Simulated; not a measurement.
# CrGe3F6, PBE +U: a self-consistent calculation at fixed positions

Program: an electronic-structure code (development build), plane waves with its own PAW datasets. The cell is a known structure type with other elements put in, at an estimated volume. It was generated, and needn't be a real material.

## Input

Lengths are in Å, energies in eV and positions fractional. Keys for the starting density, mixing and convergence are left out.

```yaml
crystal:
  lattice:
    - [0.0, 5.40394995, 0.0]
    - [2.70451979, -2.70197448, 3.82127488]
    - [2.70451979, 2.70197448, -3.82127488]
  atoms:
    - { symbol: Cr, position: [0.0, 0.0, 0.0] }
    - { symbol: Ge, position: [0.5, 0.5, 0.5] }
    - { symbol: Ge, position: [0.7515, 0.2515, 0.7485] }
    - { symbol: Ge, position: [0.2485, 0.7485, 0.2515] }
    - { symbol: F, position: [0.2192, 0.2192, 0.7808] }
    - { symbol: F, position: [0.7808, 0.7808, 0.2192] }
    - { symbol: F, position: [0.2166, 0.2335, 0.2335] }
    - { symbol: F, position: [0.7834, 0.7665, 0.7665] }
    - { symbol: F, position: [0.7834, 0.2335, 0.2335] }
    - { symbol: F, position: [0.2166, 0.7665, 0.7665] }
kpoints:
  mp_grid: { grid: [4, 4, 4], shift: [0.0, 0.0, 0.0] }
magnetization:
  spin_polarized: false
scf:
  occupations: { method: cold, width: 0.0174 }
hamiltonian:
  pseudopotentials: { kind: paw }
  xc: pbe
  hubbard: { projectors: atomic, sites: [{ species: Cr, l: d, u_eff: 4.09 }] }
basis:
  ecutwfc: 420
```

## Result

- Free energy: -21098.3637 eV per cell, -2109.8364 eV per atom (its zero depends on the PAW datasets)
- Energy extrapolated to zero smearing: -21098.3638 eV per cell
- Valence electrons: 98
- k-points at the start of the run: 18
- Spin: not polarised

Electrons near each atom are the smooth valence density's integral over a sphere (radii in Å: Cr 1.40, Ge 1.40, F 0.96). The spheres may overlap, only waves up to 11 Å⁻¹ are summed, and the values aren't ionic charges.

| Atom | Electrons |
|---|---|
| Cr 1 | 17.94 |
| Ge 2 | 12.99 |
| Ge 3 | 12.44 |
| Ge 4 | 12.44 |
| F 5 | 6.87 |
| F 6 | 6.87 |
| F 7 | 6.84 |
| F 8 | 6.84 |
| F 9 | 6.84 |
| F 10 | 6.84 |

Eigenvalues of the Hubbard occupation matrices (for one spin):

- Cr 1 3d: 0.45 0.48 0.49 0.58 0.84

Long-wave Fourier components of the smooth valence density, as its integral over the cell times exp(-iG·r), in electrons:

| h k l | d, Å | Re | Im |
|---|---|---|---|
| 0 0 1 | 4.415 | 4.73 | 0.00 |
| 0 1 0 | 4.415 | 4.73 | 0.00 |
| 1 -1 1 | 4.412 | 7.74 | 0.00 |
| 1 0 0 | 4.412 | 7.74 | 0.00 |
| 1 0 1 | 3.823 | 12.3 | 0.00 |
| 1 -1 0 | 3.823 | 12.3 | 0.00 |
| 0 1 -1 | 3.821 | 12.7 | 0.00 |
| 0 1 1 | 2.704 | 25.9 | 0.00 |
| 1 -1 2 | 2.703 | 26.8 | 0.00 |
| 1 0 -1 | 2.703 | 26.8 | 0.00 |
| 1 1 0 | 2.703 | 26.8 | 0.00 |
| 1 -2 1 | 2.703 | 26.8 | 0.00 |
| 2 -1 1 | 2.702 | 27.2 | 0.00 |
| 1 0 2 | 2.306 | -2.25 | 0.00 |

This state isn't known to be the ground state.
